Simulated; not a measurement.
# Hg2Cl2, a composed functional: a self-consistent calculation at fixed positions

Program: an electronic-structure code (development build), plane waves with its own PAW datasets. The cell matches entry 1010948 of the Crystallography Open Database, at 1.037 times its volume per atom.

## Input

Lengths are in Å, energies in eV and positions fractional. Keys for the starting density, mixing and convergence are left out.

```yaml
crystal:
  lattice:
    - [-2.25942471, 2.25942471, 5.51696445]
    - [2.25942471, -2.25942471, 5.51696445]
    - [2.25942471, 2.25942471, -5.51696445]
  atoms:
    - { symbol: Hg, position: [0.117, 0.117, 0.0] }
    - { symbol: Hg, position: [0.883, 0.883, 0.0] }
    - { symbol: Cl, position: [0.347, 0.347, 0.0] }
    - { symbol: Cl, position: [0.653, 0.653, 0.0] }
kpoints:
  mp_grid: { grid: [4, 4, 6], shift: [0.0, 0.0, 0.5] }
magnetization:
  spin_polarized: false
scf:
  occupations: { method: fermi_dirac }
  lower_state_search: "off"
hamiltonian:
  pseudopotentials: { kind: paw }
  xc: { exchange: { rpbe: 0.82, b88: 0.18 }, correlation: lda }
basis:
  ecutwfc: 420
```

## Result

- Free energy: -30060.6431 eV per cell, -7515.1608 eV per atom (its zero depends on the PAW datasets)
- Energy extrapolated to zero smearing: -30060.6431 eV per cell
- Valence electrons: 54
- k-points at the start of the run: 30
- Spin: not polarised

Electrons near each atom are the smooth valence density's integral over a sphere (radii in Å: Hg 1.40, Cl 1.28). The spheres may overlap, only waves up to 11 Å⁻¹ are summed, and the values aren't ionic charges.

| Atom | Electrons |
|---|---|
| Hg 1 | 18.51 |
| Hg 2 | 18.51 |
| Cl 3 | 6.21 |
| Cl 4 | 6.21 |

Long-wave Fourier components of the smooth valence density, as its integral over the cell times exp(-iG·r), in electrons:

| h k l | d, Å | Re | Im |
|---|---|---|---|
| 1 1 -1 | 5.517 | -0.45 | 0.00 |
| 0 1 0 | 4.182 | 17.2 | 0.00 |
| 0 1 -1 | 4.182 | 17.2 | 0.00 |
| 1 0 0 | 4.182 | 17.2 | 0.00 |
| 1 0 -1 | 4.182 | 17.2 | 0.00 |
| 1 -1 0 | 3.195 | 34.0 | 0.00 |
| 0 0 1 | 3.195 | 34.0 | 0.00 |
| 1 2 -1 | 2.853 | -7.67 | 0.00 |
| 1 2 -2 | 2.853 | -7.67 | 0.00 |
| 2 1 -2 | 2.853 | -7.67 | 0.00 |
| 2 1 -1 | 2.853 | -7.67 | 0.00 |
| 0 2 -1 | 2.765 | 0.27 | 0.00 |
| 1 1 0 | 2.765 | 0.27 | 0.00 |
| 1 1 -2 | 2.765 | 0.27 | 0.00 |

This state isn't known to be the ground state.
